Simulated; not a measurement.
# Na2As4In2K4, r2SCAN: a self-consistent calculation at fixed positions

Program: an electronic-structure code (development build), plane waves with its own PAW datasets. The cell is a slab in vacuum. It was generated, and needn't be a real material.

## Input

Lengths are in Å, energies in eV and positions fractional. Keys for the starting density, mixing and convergence are left out.

```yaml
crystal:
  lattice:
    - [6.896883, 0.0, 0.0]
    - [0.139087, -6.961264, 0.0]
    - [0.0, 0.0, 19.044254]
  atoms:
    - { symbol: Na, position: [0.138838, 0.127942, 0.110249] }
    - { symbol: Na, position: [0.131243, 0.624524, 0.113121] }
    - { symbol: As, position: [0.847439, 0.381826, 0.192066] }
    - { symbol: As, position: [0.422237, 0.363267, 0.030654] }
    - { symbol: As, position: [0.851516, 0.868278, 0.030679] }
    - { symbol: As, position: [0.414804, 0.885505, 0.190581] }
    - { symbol: In, position: [0.636438, 0.631721, 0.113494] }
    - { symbol: In, position: [0.63065, 0.125287, 0.111486] }
    - { symbol: K, position: [0.862201, 0.396357, 0.371399] }
    - { symbol: K, position: [0.892227, 0.88767, 0.251519] }
    - { symbol: K, position: [0.374368, 0.397399, 0.250159] }
    - { symbol: K, position: [0.382153, 0.902735, 0.372607] }
kpoints:
  mp_grid: { grid: [3, 3, 1], shift: [0.0, 0.5, 0.0] }
magnetization:
  spin_polarized: false
scf:
  occupations: { method: fermi_dirac }
  lower_state_search: "off"
hamiltonian:
  pseudopotentials: { kind: paw }
  xc: r2scan
basis:
  ecutwfc: 500
```

## Result

- Free energy: -39831.5542 eV per cell, -3319.2962 eV per atom (its zero depends on the PAW datasets)
- Energy extrapolated to zero smearing: -39831.3877 eV per cell
- Valence electrons: 140
- k-points at the start of the run: 5
- Spin: not polarised

Electrons near each atom are the smooth valence density's integral over a sphere (radii in Å: Na 1.40, As 1.40, In 1.40, K 1.40). The spheres may overlap, only waves up to 11 Å⁻¹ are summed, and the values aren't ionic charges.

| Atom | Electrons |
|---|---|
| Na 1 | 8.27 |
| Na 2 | 8.27 |
| As 3 | 14.01 |
| As 4 | 13.84 |
| As 5 | 13.84 |
| As 6 | 14.03 |
| In 7 | 11.41 |
| In 8 | 11.43 |
| K 9 | 7.80 |
| K 10 | 7.83 |
| K 11 | 7.83 |
| K 12 | 7.80 |

Long-wave Fourier components of the smooth valence density, as the integral over the cell of the density times exp(-iG·r), in electrons:

| h k l | d, Å | Re | Im |
|---|---|---|---|
| 0 0 1 | 19.044 | 60.9 | -91.6 |
| 0 0 2 | 9.522 | -5.33 | -54.5 |
| 0 1 0 | 6.961 | 0.62 | -0.22 |
| 1 0 0 | 6.896 | -12.5 | 13.6 |
| 0 1 1 | 6.538 | 0.69 | -0.18 |
| 0 1 -1 | 6.538 | 0.42 | -0.16 |
| 1 0 1 | 6.484 | -0.42 | 16.0 |
| 1 0 -1 | 6.484 | -15.9 | 1.80 |
| 0 0 3 | 6.348 | -10.3 | -30.3 |
| 0 1 2 | 5.620 | 1.29 | -0.87 |
| 0 1 -2 | 5.620 | 0.77 | -0.35 |
| 1 0 2 | 5.585 | 5.75 | 9.29 |
| 1 0 -2 | 5.585 | -9.53 | -5.48 |
| 1 1 0 | 4.949 | -2.86 | 0.19 |

This state isn't known to be the ground state.
